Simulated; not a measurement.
# Pb4Cl4F4, a composed functional: a self-consistent calculation at fixed positions

Program: an electronic-structure code (development build), plane waves with its own PAW datasets. The cell is a crystal's, with a point defect. It was generated, and needn't be a real material.

## Input

Lengths are in Å, energies in eV and positions fractional. Keys for the starting density, mixing and convergence are left out.

```yaml
crystal:
  lattice:
    - [8.35037, 0.007981, 0.000803]
    - [0.003991, 4.183893, -0.00807]
    - [0.000708, -0.014227, 7.368206]
  atoms:
    - { symbol: Pb, position: [0.127537, 0.242576, 0.213681] }
    - { symbol: Cl, position: [0.61959, 0.270274, 0.200016] }
    - { symbol: Pb, position: [0.381906, 0.71781, 0.787278] }
    - { symbol: Pb, position: [0.88494, 0.745122, 0.793522] }
    - { symbol: F, position: [0.119923, 0.740109, 0.998273] }
    - { symbol: F, position: [0.625933, 0.776692, 0.999094] }
    - { symbol: F, position: [0.375748, 0.250484, 0.003857] }
    - { symbol: F, position: [0.875598, 0.248245, 0.998428] }
    - { symbol: Cl, position: [0.12837, 0.231589, 0.659897] }
    - { symbol: Cl, position: [0.62353, 0.251278, 0.646179] }
    - { symbol: Cl, position: [0.378237, 0.758797, 0.354158] }
    - { symbol: Pb, position: [0.881255, 0.745795, 0.343033] }
kpoints:
  mp_grid: { grid: [2, 4, 3], shift: [0.5, 0.5, 0.0] }
magnetization:
  spin_polarized: false
scf:
  occupations: { method: fermi_dirac, width: 0.0229 }
  lower_state_search: "off"
hamiltonian:
  pseudopotentials: { kind: paw }
  xc: { exchange: r2scan, correlation: pbesol }
basis:
  ecutwfc: 500
```

## Result

- Free energy: -55337.9668 eV per cell, -4611.4972 eV per atom (its zero depends on the PAW datasets)
- Energy extrapolated to zero smearing: -55337.9668 eV per cell
- Valence electrons: 112
- k-points at the start of the run: 12
- Spin: not polarised

Electrons near each atom are the smooth valence density's integral over a sphere (radii in Å: Pb 1.40, Cl 1.28, F 0.96). The spheres may overlap, only waves up to 11 Å⁻¹ are summed, and the values aren't ionic charges.

| Atom | Electrons |
|---|---|
| Pb 1 | 11.71 |
| Cl 2 | 6.00 |
| Pb 3 | 11.66 |
| Pb 4 | 11.68 |
| F 5 | 6.70 |
| F 6 | 6.65 |
| F 7 | 6.67 |
| F 8 | 6.68 |
| Cl 9 | 6.23 |
| Cl 10 | 6.19 |
| Cl 11 | 6.13 |
| Pb 12 | 11.74 |

Long-wave Fourier components of the smooth valence density, as its integral over the cell times exp(-iG·r), in electrons:

| h k l | d, Å | Re | Im |
|---|---|---|---|
| 1 0 0 | 8.350 | 8.48 | -0.66 |
| 0 0 1 | 7.368 | 20.3 | 0.89 |
| 1 0 1 | 5.525 | -1.21 | -8.53 |
| 1 0 -1 | 5.524 | -0.10 | 4.62 |
| 0 1 0 | 4.184 | -1.13 | 8.97 |
| 2 0 0 | 4.175 | 3.28 | 9.06 |
| 1 1 0 | 3.744 | -5.33 | 1.46 |
| 1 -1 0 | 3.738 | 7.18 | -0.21 |
| 0 0 2 | 3.684 | -10.6 | 6.34 |
| 0 1 -1 | 3.644 | 11.5 | -0.14 |
| 2 0 1 | 3.633 | -10.9 | -0.47 |
| 0 1 1 | 3.632 | -11.7 | -2.97 |
| 2 0 -1 | 3.632 | 11.7 | -2.36 |
| 1 0 2 | 3.371 | -8.50 | 5.49 |

This state isn't known to be the ground state.
